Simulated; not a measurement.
# Sc4Mo2Si4C2, PBE: a self-consistent calculation at fixed positions

Program: an electronic-structure code (development build), plane waves with its own PAW datasets. The cell is a known structure type with other elements put in, then strained and with its atoms displaced. It was generated, and needn't be a real material.

## Input

Lengths are in Å, energies in eV and positions fractional. Keys for the starting density, mixing and convergence are left out.

```yaml
crystal:
  lattice:
    - [6.626939, 0.198519, -0.102087]
    - [0.198519, 6.475092, -0.19895]
    - [-0.061615, -0.120077, 3.895706]
  atoms:
    - { symbol: Sc, position: [0.193755, 0.700298, 0.462298] }
    - { symbol: Sc, position: [0.303229, 0.209939, 0.475927] }
    - { symbol: Sc, position: [0.833316, 0.313569, 0.624337] }
    - { symbol: Sc, position: [0.694405, 0.823619, 0.492133] }
    - { symbol: Mo, position: [0.969119, 0.994297, 0.987838] }
    - { symbol: Mo, position: [0.496009, 0.545056, 0.995833] }
    - { symbol: Si, position: [0.668532, 0.114813, 0.040885] }
    - { symbol: Si, position: [0.883846, 0.592036, 0.998633] }
    - { symbol: Si, position: [0.417728, 0.869178, 0.934407] }
    - { symbol: Si, position: [0.132867, 0.363446, 0.041973] }
    - { symbol: C, position: [0.036779, 0.982716, 0.497645] }
    - { symbol: C, position: [0.499485, 0.50347, 0.519867] }
kpoints:
  mp_grid: { grid: [3, 3, 5], shift: [0.5, 0.0, 0.0] }
magnetization:
  spin_polarized: false
scf:
  occupations: { method: fermi_dirac, width: 0.1419 }
  lower_state_search: "off"
hamiltonian:
  pseudopotentials: { kind: paw }
  xc: pbe
basis:
  ecutwfc: 420
```

## Result

- Free energy: -21501.2398 eV per cell, -1791.7700 eV per atom (its zero depends on the PAW datasets)
- Energy extrapolated to zero smearing: -21501.0881 eV per cell
- Valence electrons: 96
- k-points at the start of the run: 23
- Spin: not polarised

Electrons near each atom are the smooth valence density's integral over a sphere (radii in Å: Sc 1.40, Mo 1.40, Si 1.40, C 1.06). The spheres may overlap, only waves up to 11 Å⁻¹ are summed, and the values aren't ionic charges.

| Atom | Electrons |
|---|---|
| Sc 1 | 10.06 |
| Sc 2 | 9.92 |
| Sc 3 | 10.14 |
| Sc 4 | 9.95 |
| Mo 5 | 13.45 |
| Mo 6 | 13.49 |
| Si 7 | 4.14 |
| Si 8 | 3.93 |
| Si 9 | 4.00 |
| Si 10 | 4.00 |
| C 11 | 4.02 |
| C 12 | 4.02 |

Long-wave Fourier components of the smooth valence density, as its integral over the cell times exp(-iG·r), in electrons:

| h k l | d, Å | Re | Im |
|---|---|---|---|
| 1 0 0 | 6.616 | 1.57 | 1.47 |
| 0 1 0 | 6.457 | 0.26 | 3.49 |
| 1 1 0 | 4.764 | 17.5 | -1.07 |
| 1 -1 0 | 4.490 | 18.0 | 7.68 |
| 0 0 1 | 3.889 | -7.36 | 3.26 |
| 0 1 -1 | 3.424 | -5.13 | 2.12 |
| 1 0 -1 | 3.395 | 6.30 | 2.93 |
| 1 0 1 | 3.312 | -6.46 | 6.45 |
| 2 0 0 | 3.308 | 1.92 | 3.91 |
| 0 1 1 | 3.246 | 3.61 | -0.74 |
| 0 2 0 | 3.229 | 0.58 | -0.27 |
| 1 1 -1 | 3.113 | 7.85 | -5.76 |
| 2 1 0 | 3.017 | 12.3 | 2.06 |
| 1 -1 1 | 2.973 | 8.42 | 0.42 |

This state isn't known to be the ground state.
